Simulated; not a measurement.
# O3Cu2Cs2, a composed functional: a self-consistent calculation at fixed positions

Program: an electronic-structure code (development build), plane waves with its own PAW datasets. The cell is a known structure type with other elements put in, at an estimated volume. It was generated, and needn't be a real material.

## Input

Lengths are in Å, energies in eV and positions fractional. Keys for the starting density, mixing and convergence are left out.

```yaml
crystal:
  lattice:
    - [2.91893251, 5.05573905, 0.0]
    - [-2.91893251, 5.05573905, 0.0]
    - [0.0, -3.37048937, 4.82843977]
  atoms:
    - { symbol: O, position: [0.0, 0.0, 0.5] }
    - { symbol: O, position: [0.5, 0.0, 0.5] }
    - { symbol: O, position: [0.0, 0.5, 0.5] }
    - { symbol: Cu, position: [0.2351, 0.2351, 0.7053] }
    - { symbol: Cu, position: [0.7649, 0.7649, 0.2947] }
    - { symbol: Cs, position: [0.0, 0.0, 0.0] }
    - { symbol: Cs, position: [0.5, 0.5, 0.5] }
kpoints:
  mp_grid: { grid: [4, 4, 4], shift: [0.0, 0.0, 0.5] }
magnetization:
  spin_polarized: false
scf:
  occupations: { method: fermi_dirac, width: 0.0663 }
  lower_state_search: "off"
hamiltonian:
  pseudopotentials: { kind: paw }
  xc: { exchange: pbe, correlation: lyp }
basis:
  ecutwfc: 420
```

## Result

- Free energy: -26284.2235 eV per cell, -3754.8891 eV per atom (its zero depends on the PAW datasets)
- Energy extrapolated to zero smearing: -26284.1977 eV per cell
- Valence electrons: 74
- k-points at the start of the run: 10
- Spin: not polarised

Electrons near each atom are the smooth valence density's integral over a sphere (radii in Å: O 0.95, Cu 1.40, Cs 1.40). The spheres may overlap, only waves up to 11 Å⁻¹ are summed, and the values aren't ionic charges.

| Atom | Electrons |
|---|---|
| O 1 | 5.56 |
| O 2 | 5.56 |
| O 3 | 5.56 |
| Cu 4 | 18.69 |
| Cu 5 | 18.69 |
| Cs 6 | 6.77 |
| Cs 7 | 6.74 |

Long-wave Fourier components of the smooth valence density, as its integral over the cell times exp(-iG·r), in electrons:

| h k l | d, Å | Re | Im |
|---|---|---|---|
| 0 0 1 | 4.828 | -26.0 | 0.00 |
| 1 0 0 | 4.773 | 8.70 | 0.00 |
| 1 1 -1 | 4.773 | 8.70 | 0.00 |
| 0 1 0 | 4.773 | 8.70 | 0.00 |
| 0 1 -1 | 4.146 | -27.2 | 0.00 |
| 1 0 -1 | 4.146 | -27.2 | 0.00 |
| 1 1 0 | 4.146 | -27.2 | 0.00 |
| 1 0 1 | 2.944 | 28.1 | 0.00 |
| 1 1 -2 | 2.944 | 28.1 | 0.00 |
| 0 1 1 | 2.944 | 28.1 | 0.00 |
| 1 -1 0 | 2.919 | 29.8 | 0.00 |
| 2 1 -1 | 2.919 | 29.8 | 0.00 |
| 1 2 -1 | 2.919 | 29.8 | 0.00 |
| 0 1 -2 | 2.514 | 15.7 | 0.00 |

This state isn't known to be the ground state.
